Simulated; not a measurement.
# CoFe, PBE: a self-consistent calculation at fixed positions

Program: an electronic-structure code (development build), plane waves with its own PAW datasets. The cell is a known structure type with other elements put in, at an estimated volume. It was generated, and needn't be a real material.

## Input

Lengths are in Å, energies in eV and positions fractional. Keys for the starting density, mixing and convergence are left out.

```yaml
crystal:
  lattice:
    - [2.80539308, 0.0, 0.0]
    - [0.0, 2.80539308, 0.0]
    - [0.0, 0.0, 2.80539308]
  atoms:
    - { symbol: Co, position: [0.0, 0.0, 0.0], spin: 1.81, spin_axis: [0.0, 0.0, 1.0] }
    - { symbol: Fe, position: [0.5, 0.5, 0.5], spin: 2.42, spin_axis: [0.59899, 0.0, -0.80076] }
kpoints:
  mp_grid: { grid: [6, 6, 6], shift: [0.0, 0.0, 0.0] }
magnetization:
  noncollinear: true
  spin_orbit: false
scf:
  occupations: { method: fermi_dirac }
hamiltonian:
  pseudopotentials: { kind: paw }
  xc: pbe
basis:
  ecutwfc: 420
```

## Result

The moments were held by a constraint that the input above leaves out: spin_locking {"lock_directions": true}.

- Free energy: -9606.0780 eV per cell, -4803.0390 eV per atom (its zero depends on the PAW datasets)
- Energy extrapolated to zero smearing: -9605.9945 eV per cell
- Valence electrons: 33
- k-points at the start of the run: 20
- Spin: spinor wavefunctions
- Total spin moment of the cell: about (1.5, 0.0, -2.0) μB

Electrons near each atom are the smooth valence density's integral over a sphere (radii in Å: Co 1.39, Fe 1.40). The spheres may overlap, only waves up to 11 Å⁻¹ are summed, and the values aren't ionic charges. The spin moments are the program's own, under a smooth weight round each atom that overlaps its neighbours', so an atom can show some of a neighbour's spin and they needn't add up to the total.

| Atom | Electrons | Spin moment (x, y, z), μB |
|---|---|---|
| Co 1 | 17.06 | 0.05, 0.00, -0.06 |
| Fe 2 | 16.01 | 1.41, 0.00, -1.88 |

Long-wave Fourier components of the smooth valence density, as its integral over the cell times exp(-iG·r), in electrons:

| h k l | d, Å | Re | Im |
|---|---|---|---|
| 0 0 1 | 2.805 | 1.20 | 0.00 |
| 0 1 0 | 2.805 | 1.20 | 0.00 |
| 1 0 0 | 2.805 | 1.20 | 0.00 |
| 0 1 1 | 1.984 | 17.7 | 0.00 |
| 0 1 -1 | 1.984 | 17.7 | 0.00 |
| 1 0 1 | 1.984 | 17.7 | 0.00 |
| 1 0 -1 | 1.984 | 17.7 | 0.00 |
| 1 1 0 | 1.984 | 17.7 | 0.00 |
| 1 -1 0 | 1.984 | 17.7 | 0.00 |
| 1 1 1 | 1.620 | 1.13 | 0.00 |
| 1 1 -1 | 1.620 | 1.13 | 0.00 |
| 1 -1 1 | 1.620 | 1.13 | 0.00 |
| 1 -1 -1 | 1.620 | 1.13 | 0.00 |
| 0 0 2 | 1.403 | 11.8 | 0.00 |
